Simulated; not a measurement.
# La4Co4O6Se4, PBE +U: a self-consistent calculation at fixed positions

Program: an electronic-structure code (development build), plane waves with its own PAW datasets. The cell matches entry 4103719 of the Crystallography Open Database, at 0.965 times its volume per atom.

## Input

Lengths are in Å, energies in eV and positions fractional. Keys for the starting density, mixing and convergence are left out.

```yaml
crystal:
  lattice:
    - [0.0, 0.0, 18.12832135]
    - [-4.00412576, 4.00412576, 0.0]
    - [2.00206288, 2.00206288, -9.06416068]
  atoms:
    - { symbol: La, position: [0.18311, 0.5, 0.0] }
    - { symbol: La, position: [0.68311, 0.0, 0.0] }
    - { symbol: La, position: [0.31689, 0.0, 0.0] }
    - { symbol: La, position: [0.81689, 0.5, 0.0] }
    - { symbol: Co, position: [0.25, 0.75, 0.5], spin: 3.0 }
    - { symbol: Co, position: [0.75, 0.25, 0.5], spin: 3.0 }
    - { symbol: Co, position: [0.25, 0.25, 0.5], spin: 3.0 }
    - { symbol: Co, position: [0.75, 0.75, 0.5], spin: 3.0 }
    - { symbol: O, position: [0.0, 0.25, 0.5] }
    - { symbol: O, position: [0.5, 0.75, 0.5] }
    - { symbol: O, position: [0.0, 0.75, 0.5] }
    - { symbol: O, position: [0.5, 0.25, 0.5] }
    - { symbol: O, position: [0.0, 0.5, 0.0] }
    - { symbol: O, position: [0.5, 0.0, 0.0] }
    - { symbol: Se, position: [0.09517, 0.0, 0.0] }
    - { symbol: Se, position: [0.59517, 0.5, 0.0] }
    - { symbol: Se, position: [0.40483, 0.5, 0.0] }
    - { symbol: Se, position: [0.90483, 0.0, 0.0] }
kpoints:
  mp_grid: { grid: [4, 3, 6], shift: [0.5, 0.0, 0.5] }
magnetization:
  spin_polarized: true
scf:
  occupations: { method: methfessel_paxton, width: 0.1312 }
  lower_state_search: full
hamiltonian:
  pseudopotentials: { kind: paw }
  xc: pbe
  hubbard:
    projectors: all-electron-ortho-atomic
    sites: [{ species: Co, l: d, u_eff: 4.28 }]
total_charge: 1
basis:
  ecutwfc: 420
```

## Result

- Free energy: -70810.8659 eV per cell, -3933.9370 eV per atom (its zero depends on the PAW datasets)
- Energy extrapolated to zero smearing: -70810.8655 eV per cell
- Valence electrons: 211
- k-points at the start of the run: 36 (the crystal's symmetry wasn't imposed)
- Spin: collinear

Electrons near each atom are the smooth valence density's integral over a sphere (radii in Å: La 1.40, Co 1.39, O 0.95, Se 1.40). The spheres may overlap, only waves up to 11 Å⁻¹ are summed, and the values aren't ionic charges. The spin moments are the program's own, from other spheres that don't overlap.

| Atom | Electrons | Spin moment, μB |
|---|---|---|
| La 1 | 8.31 | 0.00 |
| La 2 | 8.31 | 0.00 |
| La 3 | 8.31 | 0.00 |
| La 4 | 8.31 | 0.00 |
| Co 5 | 16.43 | -2.36 |
| Co 6 | 16.43 | 2.36 |
| Co 7 | 16.43 | -2.36 |
| Co 8 | 16.43 | 2.36 |
| O 9 | 5.73 | 0.00 |
| O 10 | 5.73 | 0.00 |
| O 11 | 5.73 | 0.00 |
| O 12 | 5.73 | 0.00 |
| O 13 | 5.73 | 0.00 |
| O 14 | 5.73 | 0.00 |
| Se 15 | 15.14 | 0.00 |
| Se 16 | 15.14 | 0.00 |
| Se 17 | 15.14 | 0.00 |
| Se 18 | 15.14 | 0.00 |

Long-wave Fourier components of the smooth valence density, as its integral over the cell times exp(-iG·r), in electrons:

| h k l | d, Å | Re | Im |
|---|---|---|---|
| 2 0 -1 | 9.064 | 50.0 | 0.00 |
| 4 0 -2 | 4.532 | 48.6 | 0.00 |
| 1 1 -1 | 3.910 | 22.0 | 0.00 |
| 1 -1 -1 | 3.910 | 22.0 | 0.00 |
| 1 1 0 | 3.910 | 22.0 | 0.00 |
| 1 -1 0 | 3.910 | 22.0 | 0.00 |
| 3 1 -2 | 3.338 | -1.57 | 0.00 |
| 3 -1 -2 | 3.338 | -1.57 | 0.00 |
| 3 1 -1 | 3.338 | -1.57 | 0.00 |
| 3 -1 -1 | 3.338 | -1.57 | 0.00 |
| 6 0 -3 | 3.021 | 14.5 | 0.00 |
| 0 0 1 | 2.831 | -0.65 | 0.00 |
| 0 2 0 | 2.831 | -0.72 | 0.00 |
| 2 0 -2 | 2.703 | -15.9 | 0.00 |

This state isn't known to be the ground state.
